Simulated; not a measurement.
# Mg2Cr4O8, PBEsol: a self-consistent calculation at fixed positions

Program: an electronic-structure code (development build), plane waves with its own PAW datasets. The cell is strained, with displaced atoms. It was generated, and needn't be a real material.

## Input

Lengths are in Å, energies in eV and positions fractional. Keys for the starting density, mixing and convergence are left out.

```yaml
crystal:
  lattice:
    - [0.018032, 4.182874, 4.167846]
    - [4.168757, 0.017709, 4.168169]
    - [4.165743, 4.180182, 0.020724]
  atoms:
    - { symbol: Mg, position: [0.137377, 0.134701, 0.124318] }
    - { symbol: Mg, position: [0.872699, 0.875057, 0.879874] }
    - { symbol: Cr, position: [0.498593, 0.50433, 0.499431], spin: 3.0 }
    - { symbol: Cr, position: [0.992612, 0.490734, 0.496544], spin: 3.0 }
    - { symbol: Cr, position: [0.49975, 0.496298, 0.008734], spin: 3.0 }
    - { symbol: Cr, position: [0.480675, 0.996749, 0.510137], spin: 3.0 }
    - { symbol: O, position: [0.257763, 0.256998, 0.262039] }
    - { symbol: O, position: [0.290976, 0.741044, 0.730574] }
    - { symbol: O, position: [0.25709, 0.258774, 0.724056] }
    - { symbol: O, position: [0.725236, 0.274937, 0.75056] }
    - { symbol: O, position: [0.703701, 0.260823, 0.272752] }
    - { symbol: O, position: [0.743327, 0.747185, 0.733064] }
    - { symbol: O, position: [0.252008, 0.731423, 0.246302] }
    - { symbol: O, position: [0.744964, 0.74176, 0.277173] }
kpoints:
  mp_grid: { grid: [4, 4, 4], shift: [0.0, 0.0, 0.0] }
magnetization:
  spin_polarized: true
scf:
  occupations: { method: fermi_dirac }
hamiltonian:
  pseudopotentials: { kind: paw }
  xc: pbesol
basis:
  ecutwfc: 420
```

## Result

- Free energy: -21717.9176 eV per cell, -1551.2798 eV per atom (its zero depends on the PAW datasets)
- Energy extrapolated to zero smearing: -21717.9171 eV per cell
- Valence electrons: 124
- k-points at the start of the run: 36
- Spin: collinear
- Total spin moment of the cell: about 0.0 μB

Electrons near each atom are the smooth valence density's integral over a sphere (radii in Å: Mg 1.40, Cr 1.40, O 0.95). The spheres may overlap, only waves up to 11 Å⁻¹ are summed, and the values aren't ionic charges. The spin moments are the program's own, from other spheres that don't overlap.

| Atom | Electrons | Spin moment, μB |
|---|---|---|
| Mg 1 | 10.02 | 0.00 |
| Mg 2 | 9.94 | 0.00 |
| Cr 3 | 14.08 | 2.29 |
| Cr 4 | 14.02 | -2.28 |
| Cr 5 | 14.09 | -2.29 |
| Cr 6 | 14.28 | 2.19 |
| O 7 | 5.80 | -0.01 |
| O 8 | 5.79 | 0.03 |
| O 9 | 5.74 | 0.00 |
| O 10 | 5.75 | -0.01 |
| O 11 | 5.74 | 0.00 |
| O 12 | 5.71 | 0.00 |
| O 13 | 5.72 | -0.01 |
| O 14 | 5.76 | 0.00 |

Long-wave Fourier components of the smooth valence density, as its integral over the cell times exp(-iG·r), in electrons:

| h k l | d, Å | Re | Im |
|---|---|---|---|
| 1 1 1 | 4.829 | 14.8 | 3.10 |
| 0 1 0 | 4.801 | -14.7 | -0.69 |
| 1 0 0 | 4.801 | -16.6 | -1.43 |
| 0 0 1 | 4.797 | -15.2 | -0.34 |
| 1 0 1 | 4.173 | -0.48 | -0.39 |
| 0 1 1 | 4.158 | -0.12 | 1.43 |
| 1 1 0 | 4.158 | -1.23 | -1.65 |
| 2 1 1 | 2.952 | -14.5 | 0.54 |
| 1 1 2 | 2.951 | -14.4 | -1.71 |
| 1 2 1 | 2.947 | -14.2 | 0.77 |
| 1 -1 0 | 2.940 | 14.9 | -1.65 |
| 0 1 -1 | 2.938 | 14.3 | -1.66 |
| 1 0 -1 | 2.933 | 14.7 | 0.91 |
| 2 1 2 | 2.522 | -23.8 | 1.18 |

This state isn't known to be the ground state.
